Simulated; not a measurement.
# PdPtF6, PBE: a self-consistent calculation at fixed positions

Program: an electronic-structure code (development build), plane waves with its own PAW datasets. The cell is a slab in vacuum. It was generated, and needn't be a real material.

## Input

Lengths are in Å, energies in eV and positions fractional. Keys for the starting density, mixing and convergence are left out.

```yaml
crystal:
  lattice:
    - [5.068424, 0.0, 0.0]
    - [-2.793546, -4.379559, 0.0]
    - [0.0, 0.0, 17.942517]
  atoms:
    - { symbol: Pd, position: [0.03887, 0.938138, 0.039161] }
    - { symbol: Pt, position: [0.705844, 0.298631, 0.168286] }
    - { symbol: F, position: [0.741783, 0.011079, 0.24221] }
    - { symbol: F, position: [0.415828, 0.303328, 0.244496] }
    - { symbol: F, position: [0.017221, 0.664319, 0.251012] }
    - { symbol: F, position: [0.692122, 0.628808, 0.102483] }
    - { symbol: F, position: [0.037052, 0.324993, 0.115447] }
    - { symbol: F, position: [0.431385, 0.002995, 0.104442] }
kpoints:
  mp_grid: { grid: [4, 4, 1], shift: [0.0, 0.0, 0.0] }
magnetization:
  spin_polarized: false
scf:
  occupations: { method: methfessel_paxton, width: 0.1618 }
  lower_state_search: "off"
hamiltonian:
  pseudopotentials: { kind: paw }
  xc: pbe
basis:
  ecutwfc: 420
```

## Result

- Free energy: -24334.4478 eV per cell, -3041.8060 eV per atom (its zero depends on the PAW datasets)
- Energy extrapolated to zero smearing: -24334.4433 eV per cell
- Valence electrons: 78
- k-points at the start of the run: 10
- Spin: not polarised

Electrons near each atom are the smooth valence density's integral over a sphere (radii in Å: Pd 1.40, Pt 1.40, F 0.96). The spheres may overlap, only waves up to 11 Å⁻¹ are summed, and the values aren't ionic charges.

| Atom | Electrons |
|---|---|
| Pd 1 | 16.97 |
| Pt 2 | 17.23 |
| F 3 | 6.50 |
| F 4 | 6.54 |
| F 5 | 6.47 |
| F 6 | 6.65 |
| F 7 | 6.71 |
| F 8 | 6.76 |

Long-wave Fourier components of the smooth valence density, as the integral over the cell of the density times exp(-iG·r), in electrons:

| h k l | d, Å | Re | Im |
|---|---|---|---|
| 0 0 1 | 17.942 | 42.5 | -53.7 |
| 0 0 2 | 8.971 | -9.85 | -43.2 |
| 0 0 3 | 5.981 | -13.7 | -8.18 |
| 1 -1 0 | 4.498 | -0.90 | -18.0 |
| 0 0 4 | 4.486 | 3.43 | -6.07 |
| 0 1 0 | 4.380 | 9.20 | -9.51 |
| 1 -1 1 | 4.363 | -5.57 | -3.44 |
| 1 -1 -1 | 4.363 | 15.3 | -18.9 |
| 1 0 0 | 4.273 | 8.86 | 13.6 |
| 0 1 1 | 4.255 | -1.37 | -1.86 |
| 0 1 -1 | 4.255 | 22.1 | -1.92 |
| 1 0 1 | 4.157 | 23.0 | 4.71 |
| 1 0 -1 | 4.157 | -3.92 | 4.57 |
| 1 -1 2 | 4.021 | 6.69 | 3.62 |

This state isn't known to be the ground state.
